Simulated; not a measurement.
# PrO2, PBE: a self-consistent calculation at fixed positions

Program: an electronic-structure code (development build), plane waves with its own PAW datasets. The cell is a known structure type with other elements put in, at an estimated volume. It was generated, and needn't be a real material.

## Input

Lengths are in Å, energies in eV and positions fractional. Keys for the starting density, mixing and convergence are left out.

```yaml
crystal:
  lattice:
    - [0.0, 2.73135856, 2.73135856]
    - [2.73135856, 0.0, 2.73135856]
    - [2.73135856, 2.73135856, 0.0]
  symmetry: { detect: false, time_reversal: true }
  atoms:
    - { symbol: Pr, position: [0.0, 0.0, 0.0], spin: 1.0 }
    - { symbol: O, position: [0.25, 0.25, 0.25] }
    - { symbol: O, position: [0.75, 0.75, 0.75] }
kpoints:
  mp_grid: { grid: [6, 6, 6], shift: [0.0, 0.0, 0.0] }
magnetization:
  spin_polarized: true
scf:
  occupations: { method: fermi_dirac, width: 0.0426 }
  lower_state_search: "off"
hamiltonian:
  pseudopotentials: { kind: paw }
  xc: pbe
basis:
  ecutwfc: 420
```

## Result

- Free energy: -8074.1015 eV per cell, -2691.3672 eV per atom (its zero depends on the PAW datasets)
- Energy extrapolated to zero smearing: -8074.0885 eV per cell
- Valence electrons: 25
- k-points at the start of the run: 112
- Spin: collinear
- Total spin moment of the cell: about 1.0 μB

Electrons near each atom are the smooth valence density's integral over a sphere (radii in Å: Pr 1.40, O 0.95). The spheres may overlap, only waves up to 11 Å⁻¹ are summed, and the values aren't ionic charges. The spin moments are the program's own, from other spheres that don't overlap.

| Atom | Electrons | Spin moment, μB |
|---|---|---|
| Pr 1 | 10.49 | 1.16 |
| O 2 | 5.65 | -0.12 |
| O 3 | 5.65 | -0.12 |

Long-wave Fourier components of the smooth valence density, as its integral over the cell times exp(-iG·r), in electrons:

| h k l | d, Å | Re | Im |
|---|---|---|---|
| 0 0 1 | 3.154 | 5.98 | 0.00 |
| 0 1 0 | 3.154 | 5.98 | 0.00 |
| 1 0 0 | 3.154 | 5.98 | 0.00 |
| 1 1 1 | 3.154 | 5.98 | 0.00 |
| 0 1 1 | 2.731 | -3.68 | 0.00 |
| 1 0 1 | 2.731 | -3.67 | 0.00 |
| 1 1 0 | 2.731 | -3.67 | 0.00 |
| 0 1 -1 | 1.931 | 7.80 | 0.00 |
| 1 0 -1 | 1.931 | 7.80 | 0.00 |
| 1 1 2 | 1.931 | 7.81 | 0.00 |
| 1 2 1 | 1.931 | 7.80 | 0.00 |
| 1 -1 0 | 1.931 | 7.81 | 0.00 |
| 2 1 1 | 1.931 | 7.80 | 0.00 |
| 0 1 2 | 1.647 | 0.97 | 0.00 |

This state isn't known to be the ground state. An open f shell has many self-consistent states, and a run often ends in a higher one.
